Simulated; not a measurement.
# Cl10Pa2, r2SCAN +U: a self-consistent calculation at fixed positions

Program: an electronic-structure code (development build), plane waves with its own PAW datasets. The cell is strained, with displaced atoms. It was generated, and needn't be a real material.

## Input

Lengths are in Å, energies in eV and positions fractional. Keys for the starting density, mixing and convergence are left out.

```yaml
crystal:
  lattice:
    - [3.953838, 5.782025, -0.031018]
    - [3.9856, -5.804328, 0.048401]
    - [2.193958, 0.050185, -8.067029]
  atoms:
    - { symbol: Cl, position: [0.298692, 0.692568, 0.758109] }
    - { symbol: Cl, position: [0.695744, 0.272052, 0.261077] }
    - { symbol: Cl, position: [0.400098, 0.263097, 0.672156] }
    - { symbol: Cl, position: [0.76308, 0.61603, 0.848117] }
    - { symbol: Cl, position: [0.625604, 0.761077, 0.345933] }
    - { symbol: Cl, position: [0.249824, 0.397572, 0.156025] }
    - { symbol: Cl, position: [0.083044, 0.838014, 0.44178] }
    - { symbol: Cl, position: [0.121556, 0.887277, 0.043024] }
    - { symbol: Cl, position: [0.879017, 0.117781, 0.572301] }
    - { symbol: Cl, position: [0.847697, 0.11624, 0.952981] }
    - { symbol: Pa, position: [0.070539, 0.934904, 0.753295] }
    - { symbol: Pa, position: [0.903249, 0.065014, 0.226627] }
kpoints:
  mp_grid: { grid: [3, 3, 3], shift: [0.0, 0.5, 0.0] }
magnetization:
  spin_polarized: false
scf:
  occupations: { method: methfessel_paxton, width: 0.2923 }
  lower_state_search: "off"
hamiltonian:
  pseudopotentials: { kind: paw }
  xc: r2scan
  hubbard:
    projectors: all-electron-ortho-atomic
    sites: [{ species: Pa, l: f, u_eff: 6.01 }]
basis:
  ecutwfc: 500
```

## Result

- Free energy: -38167.1302 eV per cell, -3180.5942 eV per atom (its zero depends on the PAW datasets)
- Energy extrapolated to zero smearing: -38167.1302 eV per cell
- Valence electrons: 96
- k-points at the start of the run: 14
- Spin: not polarised

Electrons near each atom are the smooth valence density's integral over a sphere (radii in Å: Cl 1.28, Pa 1.40). The spheres may overlap, only waves up to 11 Å⁻¹ are summed, and the values aren't ionic charges.

| Atom | Electrons |
|---|---|
| Cl 1 | 6.19 |
| Cl 2 | 6.31 |
| Cl 3 | 6.23 |
| Cl 4 | 6.30 |
| Cl 5 | 6.40 |
| Cl 6 | 6.21 |
| Cl 7 | 6.25 |
| Cl 8 | 6.37 |
| Cl 9 | 6.28 |
| Cl 10 | 6.41 |
| Pa 11 | 9.52 |
| Pa 12 | 9.75 |

Eigenvalues of the Hubbard occupation matrices (for one spin):

- Pa 11 5f: 0.01 0.02 0.05 0.07 0.09 0.10 0.19
- Pa 12 5f: 0.01 0.04 0.05 0.07 0.09 0.11 0.18

Long-wave Fourier components of the smooth valence density, as its integral over the cell times exp(-iG·r), in electrons:

| h k l | d, Å | Re | Im |
|---|---|---|---|
| 0 0 1 | 8.071 | 2.76 | 1.12 |
| 0 1 0 | 6.419 | 22.1 | 1.05 |
| 1 0 0 | 6.367 | 21.7 | 3.74 |
| 1 -1 0 | 5.793 | 16.1 | 1.86 |
| 1 0 1 | 5.652 | 16.4 | -0.42 |
| 0 1 1 | 5.635 | -11.2 | -1.94 |
| 1 -1 1 | 4.737 | 14.0 | 2.44 |
| 1 -1 -1 | 4.676 | -13.2 | -0.55 |
| 0 1 -1 | 4.577 | 5.84 | -0.37 |
| 1 0 -1 | 4.530 | -5.83 | -1.13 |
| 0 0 2 | 4.036 | -16.1 | -0.43 |
| 1 1 1 | 3.875 | 3.69 | 0.04 |
| 1 1 0 | 3.833 | 27.2 | 6.97 |
| 1 0 2 | 3.817 | -7.03 | -0.93 |

This state isn't known to be the ground state.
